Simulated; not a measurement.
# HfFe6S8, a composed functional: a self-consistent calculation at fixed positions

Program: an electronic-structure code (development build), plane waves with its own PAW datasets. The cell is a known structure type with other elements put in, then strained and with its atoms displaced. It was generated, and needn't be a real material.

## Input

Lengths are in Å, energies in eV and positions fractional. Keys for the starting density, mixing and convergence are left out.

```yaml
crystal:
  lattice:
    - [6.645678, 0.173784, -0.057291]
    - [0.340509, 6.333182, 0.218329]
    - [0.113777, 0.378995, 6.483817]
  atoms:
    - { symbol: Hf, position: [0.037652, 0.991135, 0.021329] }
    - { symbol: Fe, position: [0.273891, 0.562573, 0.44786] }
    - { symbol: Fe, position: [0.390437, 0.217128, 0.520183] }
    - { symbol: Fe, position: [0.559382, 0.456628, 0.274332] }
    - { symbol: Fe, position: [0.801811, 0.402414, 0.5697] }
    - { symbol: Fe, position: [0.619213, 0.765996, 0.448502] }
    - { symbol: Fe, position: [0.410585, 0.618483, 0.808185] }
    - { symbol: S, position: [0.120825, 0.392406, 0.772218] }
    - { symbol: S, position: [0.757412, 0.16775, 0.363321] }
    - { symbol: S, position: [0.400095, 0.723075, 0.127009] }
    - { symbol: S, position: [0.845072, 0.59382, 0.291305] }
    - { symbol: S, position: [0.285613, 0.905318, 0.637781] }
    - { symbol: S, position: [0.623394, 0.281952, 0.848531] }
    - { symbol: S, position: [0.233798, 0.26167, 0.254246] }
    - { symbol: S, position: [0.759586, 0.776806, 0.701284] }
kpoints:
  mp_grid: { grid: [3, 3, 3], shift: [0.0, 0.5, 0.5] }
magnetization:
  spin_polarized: false
scf:
  occupations: { method: fermi_dirac }
  lower_state_search: "off"
hamiltonian:
  pseudopotentials: { kind: paw }
  xc: { exchange: { pbe: 0.51, rpw86: 0.49 }, correlation: lyp }
basis:
  ecutwfc: 420
```

## Result

- Free energy: -49985.4171 eV per cell, -3332.3611 eV per atom (its zero depends on the PAW datasets)
- Energy extrapolated to zero smearing: -49985.0549 eV per cell
- Valence electrons: 170
- k-points at the start of the run: 14
- Spin: not polarised

Electrons near each atom are the smooth valence density's integral over a sphere (radii in Å: Hf 1.40, Fe 1.40, S 1.32). The spheres may overlap, only waves up to 11 Å⁻¹ are summed, and the values aren't ionic charges.

| Atom | Electrons |
|---|---|
| Hf 1 | 23.49 |
| Fe 2 | 15.82 |
| Fe 3 | 16.18 |
| Fe 4 | 16.57 |
| Fe 5 | 16.23 |
| Fe 6 | 16.46 |
| Fe 7 | 15.86 |
| S 8 | 5.24 |
| S 9 | 5.46 |
| S 10 | 5.60 |
| S 11 | 5.72 |
| S 12 | 5.48 |
| S 13 | 5.27 |
| S 14 | 5.54 |
| S 15 | 5.59 |

Long-wave Fourier components of the smooth valence density, as its integral over the cell times exp(-iG·r), in electrons:

| h k l | d, Å | Re | Im |
|---|---|---|---|
| 1 0 0 | 6.627 | -24.6 | -6.48 |
| 0 0 1 | 6.467 | -32.1 | -4.75 |
| 0 1 0 | 6.299 | -25.6 | 2.67 |
| 1 1 0 | 4.756 | 33.5 | -12.8 |
| 0 1 1 | 4.738 | 30.6 | 8.93 |
| 1 0 1 | 4.636 | 37.6 | -6.98 |
| 1 0 -1 | 4.622 | 26.8 | -13.1 |
| 1 -1 0 | 4.396 | 31.6 | 3.49 |
| 0 1 -1 | 4.316 | 35.0 | 4.68 |
| 1 1 1 | 3.971 | 37.0 | -5.81 |
| 1 -1 -1 | 3.747 | 23.7 | 14.1 |
| 1 1 -1 | 3.706 | 29.3 | 0.41 |
| 1 -1 1 | 3.534 | 10.0 | -16.2 |
| 2 0 0 | 3.314 | 0.58 | 5.95 |

This state isn't known to be the ground state.
